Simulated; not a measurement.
# N4H8MnCl2, PBE +U: a self-consistent calculation at fixed positions

Program: an electronic-structure code (development build), plane waves with its own PAW datasets. The cell is a slab in vacuum. It was generated, and needn't be a real material.

## Input

Lengths are in Å, energies in eV and positions fractional. Keys for the starting density, mixing and convergence are left out.

```yaml
crystal:
  lattice:
    - [4.219651, 0.0, 0.0]
    - [1.126976, 5.94875, 0.0]
    - [0.0, 0.0, 18.5486]
  atoms:
    - { symbol: "N", position: [0.691824, 0.294457, 0.109861] }
    - { symbol: "N", position: [0.448062, 0.187296, 0.078278] }
    - { symbol: "N", position: [0.549204, 0.845603, 0.204064] }
    - { symbol: "N", position: [0.780012, 0.96193, 0.231241] }
    - { symbol: H, position: [0.594958, 0.399637, 0.151319] }
    - { symbol: H, position: [0.563013, 0.039845, 0.05315] }
    - { symbol: H, position: [0.642179, 0.748634, 0.160109] }
    - { symbol: H, position: [0.669326, 0.113653, 0.260193] }
    - { symbol: Mn, position: [0.111278, 0.078447, 0.154809] }
    - { symbol: Cl, position: [0.184995, 0.393568, 0.244084] }
    - { symbol: Cl, position: [0.048571, 0.744604, 0.069823] }
    - { symbol: H, position: [0.754593, 0.402003, 0.073051] }
    - { symbol: H, position: [0.324126, 0.292194, 0.042419] }
    - { symbol: H, position: [0.485622, 0.744404, 0.240948] }
    - { symbol: H, position: [0.904214, 0.854951, 0.26793] }
kpoints:
  mp_grid: { grid: [4, 3, 1], shift: [0.0, 0.0, 0.0] }
magnetization:
  spin_polarized: true
scf:
  occupations: { method: fermi_dirac }
hamiltonian:
  pseudopotentials: { kind: paw }
  xc: pbe
  hubbard:
    projectors: all-electron-ortho-atomic
    sites: [{ species: Mn, l: d, u_eff: 6.56 }]
basis:
  ecutwfc: 420
```

## Result

- Free energy: -7724.5134 eV per cell, -514.9676 eV per atom (its zero depends on the PAW datasets)
- Energy extrapolated to zero smearing: -7724.5134 eV per cell
- Valence electrons: 57
- k-points at the start of the run: 7
- Spin: collinear
- Total spin moment of the cell: about 5.0 μB

Electrons near each atom are the smooth valence density's integral over a sphere (radii in Å: N 1.02, H 0.66, Mn 1.40, Cl 1.28). The spheres may overlap, only waves up to 11 Å⁻¹ are summed, and the values aren't ionic charges. The spin moments are the program's own, from other spheres that don't overlap.

| Atom | Electrons | Spin moment, μB |
|---|---|---|
| N 1 | 5.54 | 0.01 |
| N 2 | 5.53 | 0.00 |
| N 3 | 5.61 | 0.01 |
| N 4 | 5.55 | 0.00 |
| H 5 | 0.93 | 0.00 |
| H 6 | 0.91 | 0.00 |
| H 7 | 0.92 | 0.00 |
| H 8 | 0.83 | 0.00 |
| Mn 9 | 14.09 | 4.23 |
| Cl 10 | 6.22 | 0.02 |
| Cl 11 | 6.22 | 0.02 |
| H 12 | 0.98 | 0.00 |
| H 13 | 1.00 | 0.00 |
| H 14 | 1.02 | 0.00 |
| H 15 | 0.97 | 0.00 |

Eigenvalues of the Hubbard occupation matrices (spin up; spin down):

- Mn 9 3d: 0.99 1.00 1.00 1.00 1.00; 0.01 0.01 0.01 0.07 0.10

Long-wave Fourier components of the smooth valence density, as its integral over the cell times exp(-iG·r), in electrons:

| h k l | d, Å | Re | Im |
|---|---|---|---|
| 0 0 1 | 18.549 | 28.7 | -42.8 |
| 0 0 2 | 9.274 | -14.0 | -34.5 |
| 0 0 3 | 6.183 | -19.2 | -4.15 |
| 0 1 0 | 5.949 | 14.5 | -7.89 |
| 0 1 1 | 5.665 | 1.75 | -17.1 |
| 0 1 -1 | 5.665 | 13.2 | 6.92 |
| 0 1 2 | 5.007 | -13.4 | -11.4 |
| 0 1 -2 | 5.007 | 1.28 | 12.0 |
| 0 0 4 | 4.637 | -3.55 | 3.01 |
| 0 1 3 | 4.287 | -17.0 | 4.58 |
| 0 1 -3 | 4.287 | -6.19 | 5.19 |
| 1 0 0 | 4.146 | 5.23 | -3.98 |
| 1 0 1 | 4.046 | -0.23 | -6.91 |
| 1 0 -1 | 4.046 | 5.22 | 1.75 |

This state isn't known to be the ground state.
